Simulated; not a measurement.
# SbSe4Na3, a composed functional: a self-consistent calculation at fixed positions

Program: an electronic-structure code (development build), plane waves with its own PAW datasets. The cell is strained, with displaced atoms. It was generated, and needn't be a real material.

## Input

Lengths are in Å, energies in eV and positions fractional. Keys for the starting density, mixing and convergence are left out.

```yaml
crystal:
  lattice:
    - [-3.745703, 3.78017, 3.802336]
    - [3.781434, -3.817233, 3.87513]
    - [3.804492, 3.876022, -3.839399]
  atoms:
    - { symbol: Sb, position: [0.00063, 0.000786, 0.005221] }
    - { symbol: Se, position: [0.39279, 0.390957, 0.391538] }
    - { symbol: Se, position: [0.608427, 0.996346, 0.999853] }
    - { symbol: Se, position: [0.008667, 0.009206, 0.615417] }
    - { symbol: Se, position: [0.99512, 0.626633, 0.995823] }
    - { symbol: Na, position: [0.991486, 0.497637, 0.499137] }
    - { symbol: Na, position: [0.498492, 0.991488, 0.498997] }
    - { symbol: Na, position: [0.507863, 0.508154, 0.988399] }
kpoints:
  mp_grid: { grid: [4, 4, 4], shift: [0.5, 0.5, 0.5] }
magnetization:
  spin_polarized: false
scf:
  occupations: { method: methfessel_paxton, width: 0.0944 }
  lower_state_search: "off"
hamiltonian:
  pseudopotentials: { kind: paw }
  xc: { exchange: { pbe: 0.2, b88: 0.8 }, correlation: pbesol }
basis:
  ecutwfc: 420
```

## Result

- Free energy: -32923.9415 eV per cell, -4115.4927 eV per atom (its zero depends on the PAW datasets)
- Energy extrapolated to zero smearing: -32923.9415 eV per cell
- Valence electrons: 106
- k-points at the start of the run: 32
- Spin: not polarised

Electrons near each atom are the smooth valence density's integral over a sphere (radii in Å: Sb 1.40, Se 1.40, Na 1.40). The spheres may overlap, only waves up to 11 Å⁻¹ are summed, and the values aren't ionic charges.

| Atom | Electrons |
|---|---|
| Sb 1 | 13.14 |
| Se 2 | 14.95 |
| Se 3 | 14.97 |
| Se 4 | 14.93 |
| Se 5 | 15.04 |
| Na 6 | 8.18 |
| Na 7 | 8.17 |
| Na 8 | 8.18 |

Long-wave Fourier components of the smooth valence density, as the integral over the cell of the density times exp(-iG·r), in electrons:

| h k l | d, Å | Re | Im |
|---|---|---|---|
| 0 1 -1 | 5.447 | 11.9 | 2.98 |
| 0 0 1 | 5.430 | 11.0 | 0.94 |
| 0 1 0 | 5.421 | 11.7 | 1.30 |
| 1 0 0 | 5.394 | 10.5 | 0.44 |
| 1 0 -1 | 5.370 | 10.5 | 1.04 |
| 1 -1 0 | 5.347 | 12.2 | -1.27 |
| 1 1 -1 | 3.838 | -6.71 | 1.39 |
| 1 -1 1 | 3.828 | -4.87 | -0.57 |
| 1 -1 -1 | 3.792 | -5.06 | -1.49 |
| 0 1 -2 | 3.143 | -0.52 | 29.1 |
| 0 2 -1 | 3.138 | -4.95 | -26.3 |
| 1 1 -2 | 3.135 | -0.61 | 24.2 |
| 1 1 0 | 3.134 | -1.17 | 22.9 |
| 1 0 1 | 3.133 | -0.75 | 25.9 |

This state isn't known to be the ground state.
